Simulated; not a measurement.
# Cr2O2Se4Y2, r2SCAN: a self-consistent calculation at fixed positions

Program: an electronic-structure code (development build), plane waves with its own PAW datasets. The cell is a known structure type with other elements put in, at an estimated volume. It was generated, and needn't be a real material.

## Input

Lengths are in Å, energies in eV and positions fractional. Keys for the starting density, mixing and convergence are left out.

```yaml
crystal:
  lattice:
    - [0.0, 0.0, 3.7428625]
    - [0.02808686, -8.04659348, 0.0]
    - [5.82846268, 0.0, 1.87143125]
  atoms:
    - { symbol: Cr, position: [0.5, 0.5, 0.0] }
    - { symbol: Cr, position: [0.0, 0.0, 0.0] }
    - { symbol: O, position: [0.834, 0.939, 0.332] }
    - { symbol: O, position: [0.166, 0.061, 0.668] }
    - { symbol: Se, position: [0.5444, 0.8014, 0.9112] }
    - { symbol: Se, position: [0.4556, 0.1986, 0.0888] }
    - { symbol: "Y", position: [0.26579, 0.79306, 0.46842] }
    - { symbol: "Y", position: [0.73421, 0.20694, 0.53158] }
    - { symbol: Se, position: [0.8634, 0.5303, 0.2732] }
    - { symbol: Se, position: [0.1366, 0.4697, 0.7268] }
kpoints:
  mp_grid: { grid: [5, 3, 3], shift: [0.5, 0.5, 0.0] }
magnetization:
  spin_polarized: false
scf:
  occupations: { method: fermi_dirac, width: 0.0336 }
  lower_state_search: "off"
hamiltonian:
  pseudopotentials: { kind: paw }
  xc: r2scan
basis:
  ecutwfc: 500
```

## Result

- Free energy: -37545.3475 eV per cell, -3754.5347 eV per atom (its zero depends on the PAW datasets)
- Energy extrapolated to zero smearing: -37545.3147 eV per cell
- Valence electrons: 126
- k-points at the start of the run: 23
- Spin: not polarised

Electrons near each atom are the smooth valence density's integral over a sphere (radii in Å: Cr 1.40, O 0.95, Se 1.40, Y 1.40). The spheres may overlap, only waves up to 11 Å⁻¹ are summed, and the values aren't ionic charges.

| Atom | Electrons |
|---|---|
| Cr 1 | 13.50 |
| Cr 2 | 13.57 |
| O 3 | 5.71 |
| O 4 | 5.71 |
| Se 5 | 15.22 |
| Se 6 | 15.22 |
| Y 7 | 8.74 |
| Y 8 | 8.74 |
| Se 9 | 15.23 |
| Se 10 | 15.23 |

Long-wave Fourier components of the smooth valence density, as its integral over the cell times exp(-iG·r), in electrons:

| h k l | d, Å | Re | Im |
|---|---|---|---|
| 0 1 0 | 8.047 | -4.18 | 0.00 |
| 0 0 1 | 5.828 | 22.4 | 0.00 |
| 0 1 1 | 4.728 | 0.09 | 0.00 |
| 0 1 -1 | 4.712 | 4.21 | 0.00 |
| 0 2 0 | 4.023 | 21.0 | 0.00 |
| 1 0 0 | 3.564 | -3.66 | 0.00 |
| 1 0 1 | 3.564 | -3.66 | 0.00 |
| 0 2 1 | 3.317 | -1.87 | 0.00 |
| 0 2 -1 | 3.306 | 16.2 | 0.00 |
| 1 1 1 | 3.260 | 3.53 | 0.00 |
| 1 -1 0 | 3.260 | 3.53 | 0.00 |
| 1 1 0 | 3.257 | 0.46 | 0.00 |
| 1 -1 1 | 3.257 | 0.46 | 0.00 |
| 0 0 2 | 2.914 | 12.0 | 0.00 |

This state isn't known to be the ground state.
